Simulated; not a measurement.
# H7Ba4, r2SCAN: a self-consistent calculation at fixed positions

Program: an electronic-structure code (development build), plane waves with its own PAW datasets. The cell is a crystal's, with a point defect. It was generated, and needn't be a real material.

## Input

Lengths are in Å, energies in eV and positions fractional. Keys for the starting density, mixing and convergence are left out.

```yaml
crystal:
  lattice:
    - [7.08427, -0.009529, 0.099163]
    - [-0.005848, 4.300375, -0.025737]
    - [0.114726, -0.048522, 7.947263]
  atoms:
    - { symbol: H, position: [0.027517, 0.225915, 0.19927] }
    - { symbol: H, position: [0.469918, 0.790994, 0.677012] }
    - { symbol: H, position: [0.551225, 0.312497, 0.3261] }
    - { symbol: H, position: [0.962676, 0.742801, 0.82465] }
    - { symbol: Ba, position: [0.254623, 0.259459, 0.874607] }
    - { symbol: Ba, position: [0.244451, 0.777347, 0.400279] }
    - { symbol: Ba, position: [0.741868, 0.266375, 0.578331] }
    - { symbol: Ba, position: [0.730011, 0.719037, 0.104924] }
    - { symbol: H, position: [0.66755, 0.215017, 0.907809] }
    - { symbol: H, position: [0.860042, 0.724111, 0.400868] }
    - { symbol: H, position: [0.124417, 0.218304, 0.581124] }
kpoints:
  mp_grid: { grid: [3, 4, 3], shift: [0.5, 0.5, 0.0] }
magnetization:
  spin_polarized: false
scf:
  occupations: { method: fermi_dirac }
  lower_state_search: "off"
hamiltonian:
  pseudopotentials: { kind: paw }
  xc: r2scan
basis:
  ecutwfc: 500
```

## Result

- Free energy: -23975.0012 eV per cell, -2179.5456 eV per atom (its zero depends on the PAW datasets)
- Energy extrapolated to zero smearing: -23974.9431 eV per cell
- Valence electrons: 47
- k-points at the start of the run: 18
- Spin: not polarised

Electrons near each atom are the smooth valence density's integral over a sphere (radii in Å: H 0.66, Ba 1.40). The spheres may overlap, only waves up to 11 Å⁻¹ are summed, and the values aren't ionic charges.

| Atom | Electrons |
|---|---|
| H 1 | 0.59 |
| H 2 | 0.61 |
| H 3 | 0.63 |
| H 4 | 0.59 |
| Ba 5 | 7.32 |
| Ba 6 | 7.33 |
| Ba 7 | 7.34 |
| Ba 8 | 7.33 |
| H 9 | 0.63 |
| H 10 | 0.65 |
| H 11 | 0.66 |

Long-wave Fourier components of the smooth valence density, as its integral over the cell times exp(-iG·r), in electrons:

| h k l | d, Å | Re | Im |
|---|---|---|---|
| 0 0 1 | 7.944 | -2.57 | 0.26 |
| 1 0 0 | 7.082 | -0.35 | 1.12 |
| 1 0 1 | 5.363 | 1.41 | 0.42 |
| 1 0 -1 | 5.213 | -2.77 | 1.08 |
| 0 1 0 | 4.300 | -0.80 | -0.97 |
| 0 0 2 | 3.972 | 4.47 | 1.91 |
| 0 1 -1 | 3.801 | -10.6 | -0.15 |
| 0 1 1 | 3.763 | 8.61 | 0.54 |
| 1 -1 0 | 3.680 | 0.72 | -2.47 |
| 1 1 0 | 3.672 | -0.09 | -1.88 |
| 2 0 0 | 3.541 | -15.0 | -2.52 |
| 1 0 2 | 3.507 | 13.6 | 2.82 |
| 1 0 -2 | 3.423 | -13.3 | 1.74 |
| 1 -1 1 | 3.371 | 10.6 | 0.73 |

This state isn't known to be the ground state.
